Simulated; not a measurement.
# Sn3Y, PBE: a self-consistent calculation at fixed positions

Program: an electronic-structure code (development build), plane waves with its own PAW datasets. The cell matches entry 4343790 of the Crystallography Open Database, at 0.999 times its volume per atom.

## Input

Lengths are in Å, energies in eV and positions fractional. Keys for the starting density, mixing and convergence are left out.

```yaml
crystal:
  lattice:
    - [4.664828, 0.0, 0.0]
    - [0.0, 4.664828, 0.0]
    - [0.0, 0.0, 4.664828]
  atoms:
    - { symbol: Sn, position: [0.0, 0.5, 0.5] }
    - { symbol: Sn, position: [0.5, 0.0, 0.5] }
    - { symbol: Sn, position: [0.5, 0.5, 0.0] }
    - { symbol: "Y", position: [0.0, 0.0, 0.0] }
kpoints:
  mp_grid: { grid: [4, 4, 4], shift: [0.5, 0.5, 0.5] }
magnetization:
  spin_polarized: false
scf:
  occupations: { method: fermi_dirac }
  lower_state_search: "off"
hamiltonian:
  pseudopotentials: { kind: paw }
  xc: pbe
basis:
  ecutwfc: 420
```

## Result

- Free energy: -21923.0622 eV per cell, -5480.7655 eV per atom (its zero depends on the PAW datasets)
- Energy extrapolated to zero smearing: -21923.0131 eV per cell
- Valence electrons: 53
- k-points at the start of the run: 4
- Spin: not polarised

Electrons near each atom are the smooth valence density's integral over a sphere (radii in Å: Sn 1.40, Y 1.40). The spheres may overlap, only waves up to 11 Å⁻¹ are summed, and the values aren't ionic charges.

| Atom | Electrons |
|---|---|
| Sn 1 | 12.25 |
| Sn 2 | 12.25 |
| Sn 3 | 12.25 |
| Y 4 | 8.87 |

Long-wave Fourier components of the smooth valence density, as its integral over the cell times exp(-iG·r), in electrons:

| h k l | d, Å | Re | Im |
|---|---|---|---|
| 0 0 1 | 4.665 | -3.16 | 0.00 |
| 0 1 0 | 4.665 | -3.16 | 0.00 |
| 1 0 0 | 4.665 | -3.16 | 0.00 |
| 0 1 1 | 3.299 | -3.08 | 0.00 |
| 0 1 -1 | 3.299 | -3.08 | 0.00 |
| 1 0 1 | 3.299 | -3.08 | 0.00 |
| 1 0 -1 | 3.299 | -3.08 | 0.00 |
| 1 1 0 | 3.299 | -3.08 | 0.00 |
| 1 -1 0 | 3.299 | -3.08 | 0.00 |
| 1 1 1 | 2.693 | 26.6 | 0.00 |
| 1 1 -1 | 2.693 | 26.6 | 0.00 |
| 1 -1 1 | 2.693 | 26.6 | 0.00 |
| 1 -1 -1 | 2.693 | 26.6 | 0.00 |
| 0 0 2 | 2.332 | 22.6 | 0.00 |

This state isn't known to be the ground state.
